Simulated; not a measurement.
# GaHGeSr, r2SCAN with spin-orbit coupling: a self-consistent calculation at fixed positions

Program: an electronic-structure code (development build), plane waves with its own PAW datasets. The cell is a known structure type with other elements put in, at an estimated volume. It was generated, and needn't be a real material.

## Input

Lengths are in Å, energies in eV and positions fractional. Keys for the starting density, mixing and convergence are left out.

```yaml
crystal:
  lattice:
    - [2.153851, 3.730575, 0.0]
    - [-2.153851, 3.730575, 0.0]
    - [0.0, 0.0, 4.980804]
  atoms:
    - { symbol: Ga, position: [0.6667, 0.6666, 0.5652] }
    - { symbol: H, position: [0.6667, 0.6666, 0.9293] }
    - { symbol: Ge, position: [0.3333, 0.3334, 0.4243] }
    - { symbol: Sr, position: [0.0, 0.0, 0.0] }
kpoints:
  mp_grid: { grid: [5, 5, 4], shift: [0.0, 0.0, 0.5] }
magnetization:
  noncollinear: true
  spin_orbit: true
scf:
  occupations: { method: gaussian, width: 0.0205 }
hamiltonian:
  pseudopotentials: { kind: paw_fr }
  xc: r2scan
basis:
  ecutwfc: 500
```

## Result

- Free energy: -11656.9071 eV per cell, -2914.2268 eV per atom (its zero depends on the PAW datasets)
- Energy extrapolated to zero smearing: -11656.9071 eV per cell
- Valence electrons: 38
- k-points at the start of the run: 30
- Spin: spinor wavefunctions, with every site's spin moment under 0.01 μB

Electrons near each atom are the smooth valence density's integral over a sphere (radii in Å: Ga 1.40, H 0.66, Ge 1.40, Sr 1.40). The spheres may overlap, only waves up to 11 Å⁻¹ are summed, and the values aren't ionic charges.

| Atom | Electrons |
|---|---|
| Ga 1 | 12.15 |
| H 2 | 0.67 |
| Ge 3 | 13.04 |
| Sr 4 | 8.03 |

Long-wave Fourier components of the smooth valence density, as its integral over the cell times exp(-iG·r), in electrons:

| h k l | d, Å | Re | Im |
|---|---|---|---|
| 0 0 1 | 4.981 | -13.0 | -0.71 |
| 0 1 0 | 3.731 | -5.21 | -0.01 |
| 1 0 0 | 3.731 | -5.20 | -0.01 |
| 1 1 0 | 3.731 | -5.20 | 0.01 |
| 0 1 1 | 2.986 | 5.44 | 1.08 |
| 0 1 -1 | 2.986 | 20.0 | 0.53 |
| 1 0 1 | 2.986 | 5.43 | 1.08 |
| 1 0 -1 | 2.986 | 20.0 | 0.54 |
| 1 1 1 | 2.986 | 20.0 | -0.54 |
| 1 1 -1 | 2.986 | 5.43 | -1.08 |
| 0 0 2 | 2.490 | 14.5 | 1.49 |
| 1 2 0 | 2.154 | 18.3 | 0.00 |
| 1 -1 0 | 2.154 | 18.3 | 0.00 |
| 2 1 0 | 2.154 | 18.3 | 0.00 |

This state isn't known to be the ground state.
